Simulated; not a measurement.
# Y2Ge2K2S8, a composed functional: a self-consistent calculation at fixed positions

Program: an electronic-structure code (development build), plane waves with its own PAW datasets. The cell is strained, with displaced atoms. It was generated, and needn't be a real material.

## Input

Lengths are in Å, energies in eV and positions fractional. Keys for the starting density, mixing and convergence are left out.

```yaml
crystal:
  lattice:
    - [6.357903, 0.157898, 0.055569]
    - [0.16313, 6.635539, 0.062323]
    - [-2.571353, 0.011217, 8.31875]
  atoms:
    - { symbol: "Y", position: [0.229878, 0.467421, 0.551336] }
    - { symbol: "Y", position: [0.77854, 0.983938, 0.450259] }
    - { symbol: Ge, position: [0.784646, 0.521617, 0.681372] }
    - { symbol: Ge, position: [0.213297, 0.014991, 0.326123] }
    - { symbol: K, position: [0.276467, 0.504761, 0.069947] }
    - { symbol: K, position: [0.730307, 0.002093, 0.927598] }
    - { symbol: S, position: [0.5876, 0.516117, 0.844145] }
    - { symbol: S, position: [0.414027, 0.027667, 0.1495] }
    - { symbol: S, position: [0.033792, 0.759396, 0.715521] }
    - { symbol: S, position: [0.978893, 0.25624, 0.279895] }
    - { symbol: S, position: [0.998998, 0.235954, 0.708323] }
    - { symbol: S, position: [0.017856, 0.741599, 0.298462] }
    - { symbol: S, position: [0.557508, 0.581354, 0.42348] }
    - { symbol: S, position: [0.435352, 0.067061, 0.574319] }
kpoints:
  mp_grid: { grid: [3, 3, 2], shift: [0.5, 0.5, 0.5] }
magnetization:
  spin_polarized: false
scf:
  occupations: { method: fermi_dirac, width: 0.0533 }
  lower_state_search: "off"
hamiltonian:
  pseudopotentials: { kind: paw }
  xc:
    exchange: { pbe: { weight: 1.0, kappa: 0.687, mu: 0.1045 } }
    correlation: { pbe: { weight: 1.0, beta: 0.0472 } }
basis:
  ecutwfc: 420
```

## Result

- Free energy: -26127.8474 eV per cell, -1866.2748 eV per atom (its zero depends on the PAW datasets)
- Energy extrapolated to zero smearing: -26127.8474 eV per cell
- Valence electrons: 116
- k-points at the start of the run: 9
- Spin: not polarised

Electrons near each atom are the smooth valence density's integral over a sphere (radii in Å: Y 1.40, Ge 1.40, K 1.40, S 1.32). The spheres may overlap, only waves up to 11 Å⁻¹ are summed, and the values aren't ionic charges.

| Atom | Electrons |
|---|---|
| Y 1 | 8.78 |
| Y 2 | 8.78 |
| Ge 3 | 13.39 |
| Ge 4 | 13.54 |
| K 5 | 7.82 |
| K 6 | 7.81 |
| S 7 | 5.36 |
| S 8 | 5.27 |
| S 9 | 5.35 |
| S 10 | 5.47 |
| S 11 | 5.35 |
| S 12 | 5.38 |
| S 13 | 5.30 |
| S 14 | 5.36 |

Long-wave Fourier components of the smooth valence density, as the integral over the cell of the density times exp(-iG·r), in electrons:

| h k l | d, Å | Re | Im |
|---|---|---|---|
| 0 0 1 | 8.340 | -23.9 | 0.55 |
| 0 1 0 | 6.629 | 0.66 | -0.23 |
| 1 0 0 | 6.084 | 7.87 | -1.08 |
| 1 0 -1 | 5.767 | 15.8 | 0.94 |
| 0 1 1 | 5.235 | -1.71 | -23.1 |
| 0 1 -1 | 5.144 | 0.10 | 22.7 |
| 1 1 0 | 4.604 | -3.66 | -1.93 |
| 1 1 -1 | 4.434 | 4.55 | 11.0 |
| 1 -1 0 | 4.370 | 5.51 | -1.73 |
| 1 0 1 | 4.356 | -29.3 | 0.76 |
| 1 -1 -1 | 4.273 | -5.70 | 9.33 |
| 0 0 2 | 4.170 | -6.48 | 0.65 |
| 1 0 -2 | 4.020 | -10.6 | -1.37 |
| 1 1 1 | 3.721 | 2.34 | 4.70 |

This state isn't known to be the ground state.
